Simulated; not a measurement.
# O6Si2Sc2, PBE: a self-consistent calculation at fixed positions

Program: an electronic-structure code (development build), plane waves with its own PAW datasets. The cell is a known structure type with other elements put in, at an estimated volume. It was generated, and needn't be a real material.

## Input

Lengths are in Å, energies in eV and positions fractional. Keys for the starting density, mixing and convergence are left out.

```yaml
crystal:
  lattice:
    - [4.976996, 0.0, 0.0]
    - [-2.488498, 4.310207, 0.0]
    - [-2.488498, 1.436736, 5.332692]
  atoms:
    - { symbol: O, position: [0.96038, 0.75, 0.75] }
    - { symbol: O, position: [0.25, 0.46038, 0.75] }
    - { symbol: O, position: [0.53962, 0.03962, 0.75] }
    - { symbol: O, position: [0.03962, 0.25, 0.25] }
    - { symbol: O, position: [0.75, 0.53962, 0.25] }
    - { symbol: O, position: [0.46038, 0.96038, 0.25] }
    - { symbol: Si, position: [0.25, 0.75, 0.75] }
    - { symbol: Si, position: [0.75, 0.25, 0.25] }
    - { symbol: Sc, position: [0.0, 0.0, 0.0] }
    - { symbol: Sc, position: [0.5, 0.5, 0.5] }
kpoints:
  mp_grid: { grid: [4, 4, 4], shift: [0.0, 0.0, 0.0] }
magnetization:
  spin_polarized: false
scf:
  occupations: { method: fermi_dirac }
  lower_state_search: "off"
hamiltonian:
  pseudopotentials: { kind: paw }
  xc: pbe
basis:
  ecutwfc: 420
```

## Result

- Free energy: -8953.1090 eV per cell, -895.3109 eV per atom (its zero depends on the PAW datasets)
- Energy extrapolated to zero smearing: -8952.9520 eV per cell
- Valence electrons: 66
- k-points at the start of the run: 13
- Spin: not polarised

Electrons near each atom are the smooth valence density's integral over a sphere (radii in Å: O 0.95, Si 1.40, Sc 1.40). The spheres may overlap, only waves up to 11 Å⁻¹ are summed, and the values aren't ionic charges.

| Atom | Electrons |
|---|---|
| O 1 | 5.99 |
| O 2 | 5.99 |
| O 3 | 5.99 |
| O 4 | 5.99 |
| O 5 | 5.99 |
| O 6 | 5.99 |
| Si 7 | 9.15 |
| Si 8 | 9.15 |
| Sc 9 | 9.74 |
| Sc 10 | 9.74 |

Long-wave Fourier components of the smooth valence density, as its integral over the cell times exp(-iG·r), in electrons:

| h k l | d, Å | Re | Im |
|---|---|---|---|
| 1 -1 0 | 3.794 | 6.56 | 0.00 |
| 0 1 1 | 3.794 | 6.56 | 0.00 |
| 1 0 -1 | 3.794 | 6.56 | 0.00 |
| 0 1 -1 | 2.932 | 18.9 | 0.00 |
| 1 0 1 | 2.932 | 18.9 | 0.00 |
| 1 -1 -2 | 2.932 | 18.9 | 0.00 |
| 0 0 2 | 2.666 | -15.2 | 0.00 |
| 1 -2 -1 | 2.489 | 0.75 | 0.00 |
| 1 1 0 | 2.489 | 0.75 | 0.00 |
| 2 -1 -1 | 2.489 | 0.75 | 0.00 |
| 1 -2 0 | 2.255 | -17.3 | 0.00 |
| 1 1 1 | 2.255 | -17.3 | 0.00 |
| 1 1 -1 | 2.255 | 17.3 | 0.00 |
| 1 -2 -2 | 2.255 | 17.3 | 0.00 |

This state isn't known to be the ground state.
